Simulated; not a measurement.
# TmInNi4, a composed functional: a self-consistent calculation at fixed positions

Program: an electronic-structure code (development build), plane waves with its own PAW datasets. The cell is strained, with displaced atoms. It was generated, and needn't be a real material.

## Input

Lengths are in Å, energies in eV and positions fractional. Keys for the starting density, mixing and convergence are left out.

```yaml
crystal:
  lattice:
    - [-0.046527, 3.517628, 3.409964]
    - [3.428642, -0.019287, 3.382723]
    - [3.387334, 3.449079, 0.022021]
  atoms:
    - { symbol: Tm, position: [0.728814, 0.791758, 0.758668] }
    - { symbol: In, position: [0.997431, 0.949191, 0.995702] }
    - { symbol: Ni, position: [0.33717, 0.474626, 0.306683] }
    - { symbol: Ni, position: [0.871978, 0.419193, 0.349057] }
    - { symbol: Ni, position: [0.361849, 0.397638, 0.874912] }
    - { symbol: Ni, position: [0.391952, 0.838328, 0.392636] }
kpoints:
  mp_grid: { grid: [5, 5, 5], shift: [0.0, 0.5, 0.0] }
magnetization:
  spin_polarized: false
scf:
  occupations: { method: methfessel_paxton, width: 0.0189 }
  lower_state_search: "off"
hamiltonian:
  pseudopotentials: { kind: paw }
  xc: { exchange: { rpbe: 0.64, b88: 0.36 }, correlation: pbesol }
basis:
  ecutwfc: 420
```

## Result

- Free energy: -41966.8238 eV per cell, -6994.4706 eV per atom (its zero depends on the PAW datasets)
- Energy extrapolated to zero smearing: -41966.8238 eV per cell
- Valence electrons: 108
- k-points at the start of the run: 63
- Spin: not polarised

Electrons near each atom are the smooth valence density's integral over a sphere (radii in Å: Tm 1.40, In 1.40, Ni 1.38). The spheres may overlap, only waves up to 11 Å⁻¹ are summed, and the values aren't ionic charges.

| Atom | Electrons |
|---|---|
| Tm 1 | 21.27 |
| In 2 | 11.88 |
| Ni 3 | 18.22 |
| Ni 4 | 18.08 |
| Ni 5 | 18.11 |
| Ni 6 | 18.18 |

Long-wave Fourier components of the smooth valence density, as its integral over the cell times exp(-iG·r), in electrons:

| h k l | d, Å | Re | Im |
|---|---|---|---|
| 1 0 0 | 4.021 | -12.2 | -5.08 |
| 0 1 0 | 3.979 | -19.0 | 14.5 |
| 1 1 1 | 3.951 | -14.2 | 8.91 |
| 0 0 1 | 3.917 | -5.05 | -7.04 |
| 1 0 1 | 3.492 | -10.6 | -4.15 |
| 0 1 1 | 3.430 | -4.02 | 8.06 |
| 1 1 0 | 3.385 | -4.43 | 4.42 |
| 1 -1 0 | 2.479 | 15.4 | 16.1 |
| 2 1 1 | 2.448 | 19.9 | -1.70 |
| 1 1 2 | 2.417 | 20.1 | -6.06 |
| 0 1 -1 | 2.413 | 12.6 | -19.1 |
| 1 0 -1 | 2.411 | 19.3 | 0.97 |
| 1 2 1 | 2.408 | 18.2 | -5.16 |
| 2 0 1 | 2.120 | 23.7 | -19.9 |

This state isn't known to be the ground state.
